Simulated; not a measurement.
# Ba2Sb4, r2SCAN: a self-consistent calculation at fixed positions

Program: an electronic-structure code (development build), plane waves with its own PAW datasets. The cell is disordered. It was generated, and needn't be a real material.

## Input

Lengths are in Å, energies in eV and positions fractional. Keys for the starting density, mixing and convergence are left out.

```yaml
crystal:
  lattice:
    - [6.519388, 0.065051, -1.499466]
    - [1.136011, 5.740227, -0.057467]
    - [0.552333, 0.270843, 6.184308]
  atoms:
    - { symbol: Ba, position: [0.335119, 0.788079, 0.910437] }
    - { symbol: Ba, position: [0.711107, 0.173656, 0.153123] }
    - { symbol: Sb, position: [0.359113, 0.521754, 0.431292] }
    - { symbol: Sb, position: [0.870787, 0.641499, 0.9353] }
    - { symbol: Sb, position: [0.816203, 0.632773, 0.451294] }
    - { symbol: Sb, position: [0.234194, 0.059379, 0.383832] }
kpoints:
  mp_grid: { grid: [3, 3, 3], shift: [0.5, 0.0, 0.0] }
magnetization:
  spin_polarized: false
scf:
  occupations: { method: cold, width: 0.243 }
  lower_state_search: "off"
hamiltonian:
  pseudopotentials: { kind: paw }
  xc: r2scan
basis:
  ecutwfc: 500
```

## Result

- Free energy: -37928.2636 eV per cell, -6321.3773 eV per atom (its zero depends on the PAW datasets)
- Energy extrapolated to zero smearing: -37928.2675 eV per cell
- Valence electrons: 80
- k-points at the start of the run: 14
- Spin: not polarised

Electrons near each atom are the smooth valence density's integral over a sphere (radii in Å: Ba 1.40, Sb 1.40). The spheres may overlap, only waves up to 11 Å⁻¹ are summed, and the values aren't ionic charges.

| Atom | Electrons |
|---|---|
| Ba 1 | 7.38 |
| Ba 2 | 7.38 |
| Sb 3 | 13.05 |
| Sb 4 | 13.12 |
| Sb 5 | 12.96 |
| Sb 6 | 13.06 |

Long-wave Fourier components of the smooth valence density, as the integral over the cell of the density times exp(-iG·r), in electrons:

| h k l | d, Å | Re | Im |
|---|---|---|---|
| 1 0 0 | 6.480 | 1.77 | -0.86 |
| 0 0 1 | 6.137 | -11.5 | -15.0 |
| 0 1 0 | 5.714 | -12.4 | 17.1 |
| 1 0 -1 | 4.831 | 9.76 | 10.1 |
| 1 1 0 | 4.817 | -8.61 | -6.56 |
| 0 1 1 | 4.359 | -4.68 | -0.62 |
| 1 0 1 | 4.157 | 1.03 | 16.5 |
| 0 1 -1 | 4.025 | 14.6 | 7.66 |
| 1 -1 0 | 3.899 | 6.59 | -18.1 |
| 1 1 -1 | 3.872 | 0.57 | 7.64 |
| 1 1 1 | 3.711 | -0.86 | 0.28 |
| 1 -1 -1 | 3.530 | -15.7 | 4.86 |
| 2 0 0 | 3.240 | -23.4 | 25.3 |
| 2 1 0 | 3.113 | -22.6 | -21.6 |

This state isn't known to be the ground state.
